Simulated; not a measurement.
# La4S4F4, BLYP: a self-consistent calculation at fixed positions

Program: an electronic-structure code (development build), plane waves with its own PAW datasets. The cell is a slab in vacuum. It was generated, and needn't be a real material.

## Input

Lengths are in Å, energies in eV and positions fractional. Keys for the starting density, mixing and convergence are left out.

```yaml
crystal:
  lattice:
    - [7.034906, 0.0, 0.0]
    - [-0.051917, 4.103623, 0.0]
    - [0.0, 0.0, 23.33987467]
  atoms:
    - { symbol: La, position: [0.227716, 0.222097, 0.36975895] }
    - { symbol: La, position: [0.240382, 0.235604, 0.55042725] }
    - { symbol: La, position: [0.788374, 0.744152, 0.45500876] }
    - { symbol: La, position: [0.74894, 0.7246, 0.63516892] }
    - { symbol: S, position: [0.655861, 0.25828, 0.37751808] }
    - { symbol: S, position: [0.655595, 0.223424, 0.54998021] }
    - { symbol: S, position: [0.370071, 0.756819, 0.46089852] }
    - { symbol: S, position: [0.353727, 0.720722, 0.63449091] }
    - { symbol: F, position: [0.015135, 0.735536, 0.36418362] }
    - { symbol: F, position: [0.977434, 0.692086, 0.54517601] }
    - { symbol: F, position: [0.985453, 0.247799, 0.45218943] }
    - { symbol: F, position: [0.017829, 0.205117, 0.63581638] }
kpoints:
  mp_grid: { grid: [3, 5, 1], shift: [0.0, 0.0, 0.0] }
magnetization:
  spin_polarized: false
scf:
  occupations: { method: fermi_dirac }
  lower_state_search: "off"
hamiltonian:
  pseudopotentials: { kind: paw }
  xc: blyp
efield:
  axis: 3
  dipole_correction: true
  amplitude: -0.22
basis:
  ecutwfc: 420
```

## Result

- Free energy: -31968.4823 eV per cell, -2664.0402 eV per atom (its zero depends on the PAW datasets)
- Energy extrapolated to zero smearing: -31968.4798 eV per cell
- Valence electrons: 96
- k-points at the start of the run: 8
- Spin: not polarised

Electrons near each atom are the smooth valence density's integral over a sphere (radii in Å: La 1.40, S 1.32, F 0.96). The spheres may overlap, only waves up to 11 Å⁻¹ are summed, and the values aren't ionic charges.

| Atom | Electrons |
|---|---|
| La 1 | 8.06 |
| La 2 | 8.09 |
| La 3 | 8.14 |
| La 4 | 8.11 |
| S 5 | 5.30 |
| S 6 | 5.38 |
| S 7 | 5.35 |
| S 8 | 5.32 |
| F 9 | 6.68 |
| F 10 | 6.71 |
| F 11 | 6.73 |
| F 12 | 6.66 |

Long-wave Fourier components of the smooth valence density, as the integral over the cell of the density times exp(-iG·r), in electrons:

| h k l | d, Å | Re | Im |
|---|---|---|---|
| 0 0 1 | 23.340 | -77.3 | 1.24 |
| 0 0 2 | 11.670 | 33.7 | -1.01 |
| 0 0 3 | 7.780 | 6.91 | -0.50 |
| 1 0 0 | 7.034 | 17.6 | 0.81 |
| 1 0 1 | 6.735 | -17.2 | -2.94 |
| 1 0 -1 | 6.735 | -11.2 | 0.62 |
| 1 0 2 | 6.024 | 8.79 | 4.21 |
| 1 0 -2 | 6.024 | 3.46 | -0.45 |
| 0 0 4 | 5.835 | -23.2 | 1.70 |
| 1 0 3 | 5.218 | 3.30 | -3.73 |
| 1 0 -3 | 5.218 | -0.02 | -0.76 |
| 0 0 5 | 4.668 | 14.4 | -1.36 |
| 1 0 4 | 4.491 | -11.8 | 1.89 |
| 1 0 -4 | 4.491 | 2.44 | 1.57 |

This state isn't known to be the ground state.
